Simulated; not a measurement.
# Li2P4H4O4Ag2K4, r2SCAN: a self-consistent calculation at fixed positions

Program: an electronic-structure code (development build), plane waves with its own PAW datasets. The cell is a stack of two films. It was generated, and needn't be a real material.

## Input

Lengths are in Å, energies in eV and positions fractional. Keys for the starting density, mixing and convergence are left out.

```yaml
crystal:
  lattice:
    - [5.971536, 0.030913, 0.041718]
    - [1.714417, 6.316741, -0.077115]
    - [0.078957, -0.158154, 11.240321]
  atoms:
    - { symbol: Li, position: [0.522549, 0.264244, 0.012556] }
    - { symbol: Li, position: [0.27655, 0.315757, 0.213642] }
    - { symbol: P, position: [0.851622, 0.044616, 0.231867] }
    - { symbol: P, position: [0.410302, 0.643884, 0.375014] }
    - { symbol: H, position: [0.987609, 0.883645, 0.169562] }
    - { symbol: H, position: [0.4523, 0.755959, 0.286617] }
    - { symbol: H, position: [0.785901, 0.685383, 0.047566] }
    - { symbol: H, position: [0.805668, 0.938627, 0.313318] }
    - { symbol: O, position: [0.014837, 0.191075, 0.272692] }
    - { symbol: O, position: [0.244528, 0.49603, 0.340372] }
    - { symbol: O, position: [0.599592, 0.1559, 0.162044] }
    - { symbol: O, position: [0.188551, 0.432492, 0.053366] }
    - { symbol: P, position: [0.264823, 0.17224, 0.788371] }
    - { symbol: P, position: [0.761744, 0.66821, 0.490643] }
    - { symbol: Ag, position: [0.508005, 0.928521, 0.925161] }
    - { symbol: Ag, position: [0.506128, 0.924298, 0.636662] }
    - { symbol: K, position: [0.705098, 0.385049, 0.782223] }
    - { symbol: K, position: [0.319559, 0.452888, 0.494014] }
    - { symbol: K, position: [0.975753, 0.116687, 0.498385] }
    - { symbol: K, position: [0.043861, 0.737101, 0.792848] }
kpoints:
  mp_grid: { grid: [3, 3, 2], shift: [0.0, 0.5, 0.5] }
magnetization:
  spin_polarized: false
scf:
  occupations: { method: fermi_dirac }
  lower_state_search: "off"
hamiltonian:
  pseudopotentials: { kind: paw }
  xc: r2scan
basis:
  ecutwfc: 500
```

## Result

- Free energy: -27155.2604 eV per cell, -1357.7630 eV per atom (its zero depends on the PAW datasets)
- Energy extrapolated to zero smearing: -27155.0730 eV per cell
- Valence electrons: 128
- k-points at the start of the run: 9
- Spin: not polarised

Electrons near each atom are the smooth valence density's integral over a sphere (radii in Å: Li 1.40, P 1.39, H 0.66, O 0.95, Ag 1.40, K 1.40). The spheres may overlap, only waves up to 11 Å⁻¹ are summed, and the values aren't ionic charges.

| Atom | Electrons |
|---|---|
| Li 1 | 3.17 |
| Li 2 | 3.65 |
| P 3 | 6.79 |
| P 4 | 6.10 |
| H 5 | 0.84 |
| H 6 | 0.83 |
| H 7 | 0.48 |
| H 8 | 0.93 |
| O 9 | 5.78 |
| O 10 | 5.95 |
| O 11 | 5.73 |
| O 12 | 5.36 |
| P 13 | 4.34 |
| P 14 | 4.23 |
| Ag 15 | 17.99 |
| Ag 16 | 18.09 |
| K 17 | 7.83 |
| K 18 | 8.95 |
| K 19 | 7.84 |
| K 20 | 7.81 |

Long-wave Fourier components of the smooth valence density, as its integral over the cell times exp(-iG·r), in electrons:

| h k l | d, Å | Re | Im |
|---|---|---|---|
| 0 0 1 | 11.236 | -5.82 | 10.8 |
| 0 1 0 | 6.306 | 18.0 | -2.17 |
| 1 0 0 | 5.754 | -24.4 | -7.01 |
| 0 0 2 | 5.618 | -0.73 | 5.52 |
| 0 1 -1 | 5.567 | 24.3 | -16.9 |
| 0 1 1 | 5.434 | -10.4 | 11.2 |
| 1 0 1 | 5.166 | -13.6 | -13.9 |
| 1 0 -1 | 5.079 | -1.12 | 21.5 |
| 1 1 0 | 4.962 | -20.9 | 4.39 |
| 1 1 -1 | 4.546 | -27.0 | 22.5 |
| 1 1 1 | 4.532 | 1.95 | -10.8 |
| 0 1 -2 | 4.255 | 4.86 | 15.1 |
| 0 1 2 | 4.137 | -7.24 | -4.37 |
| 1 0 2 | 4.063 | -5.28 | 1.21 |

This state isn't known to be the ground state.
